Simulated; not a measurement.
# Sn2CuNa6, r2SCAN: a self-consistent calculation at fixed positions

Program: an electronic-structure code (development build), plane waves with its own PAW datasets. The cell is a known structure type with other elements put in, at an estimated volume. It was generated, and needn't be a real material.

## Input

Lengths are in Å, energies in eV and positions fractional. Keys for the starting density, mixing and convergence are left out.

```yaml
crystal:
  lattice:
    - [0.0, 5.505607, 0.0]
    - [5.068241, -2.752804, 0.0]
    - [1.31553, 0.0, -9.278195]
  atoms:
    - { symbol: Sn, position: [0.14474, 0.28948, 0.75097] }
    - { symbol: Sn, position: [0.85526, 0.71052, 0.24903] }
    - { symbol: Cu, position: [0.0, 0.0, 0.0] }
    - { symbol: Na, position: [0.4703, 0.9406, 0.7247] }
    - { symbol: Na, position: [0.5297, 0.0594, 0.2753] }
    - { symbol: Na, position: [0.2926, 0.5852, 0.0705] }
    - { symbol: Na, position: [0.7074, 0.4148, 0.9295] }
    - { symbol: Na, position: [0.1736, 0.3472, 0.4092] }
    - { symbol: Na, position: [0.8264, 0.6528, 0.5908] }
kpoints:
  mp_grid: { grid: [4, 4, 2], shift: [0.0, 0.0, 0.0] }
magnetization:
  spin_polarized: false
scf:
  occupations: { method: fermi_dirac }
  lower_state_search: "off"
hamiltonian:
  pseudopotentials: { kind: paw }
  xc: r2scan
basis:
  ecutwfc: 500
```

## Result

- Free energy: -27641.5458 eV per cell, -3071.2829 eV per atom (its zero depends on the PAW datasets)
- Energy extrapolated to zero smearing: -27641.4868 eV per cell
- Valence electrons: 101
- k-points at the start of the run: 14
- Spin: not polarised

Electrons near each atom are the smooth valence density's integral over a sphere (radii in Å: Sn 1.40, Cu 1.40, Na 1.40). The spheres may overlap, only waves up to 11 Å⁻¹ are summed, and the values aren't ionic charges.

| Atom | Electrons |
|---|---|
| Sn 1 | 12.26 |
| Sn 2 | 12.26 |
| Cu 3 | 18.34 |
| Na 4 | 8.23 |
| Na 5 | 8.23 |
| Na 6 | 8.22 |
| Na 7 | 8.22 |
| Na 8 | 8.22 |
| Na 9 | 8.22 |

Long-wave Fourier components of the smooth valence density, as its integral over the cell times exp(-iG·r), in electrons:

| h k l | d, Å | Re | Im |
|---|---|---|---|
| 0 0 1 | 9.278 | 17.0 | 0.00 |
| 0 1 0 | 5.018 | 3.67 | 0.00 |
| 1 0 0 | 4.827 | 18.7 | 0.00 |
| 1 -1 0 | 4.827 | 18.7 | 0.00 |
| 0 1 1 | 4.699 | 22.7 | 0.00 |
| 0 0 2 | 4.639 | -3.68 | 0.00 |
| 1 0 1 | 4.406 | 15.8 | 0.00 |
| 1 -1 -1 | 4.406 | 15.8 | 0.00 |
| 0 1 -1 | 4.175 | -1.63 | 0.00 |
| 1 -1 1 | 4.168 | 3.59 | 0.00 |
| 1 0 -1 | 4.168 | 3.59 | 0.00 |
| 0 1 2 | 3.673 | 14.7 | 0.00 |
| 1 0 2 | 3.464 | 17.9 | 0.00 |
| 1 -1 -2 | 3.464 | 17.9 | 0.00 |

This state isn't known to be the ground state.
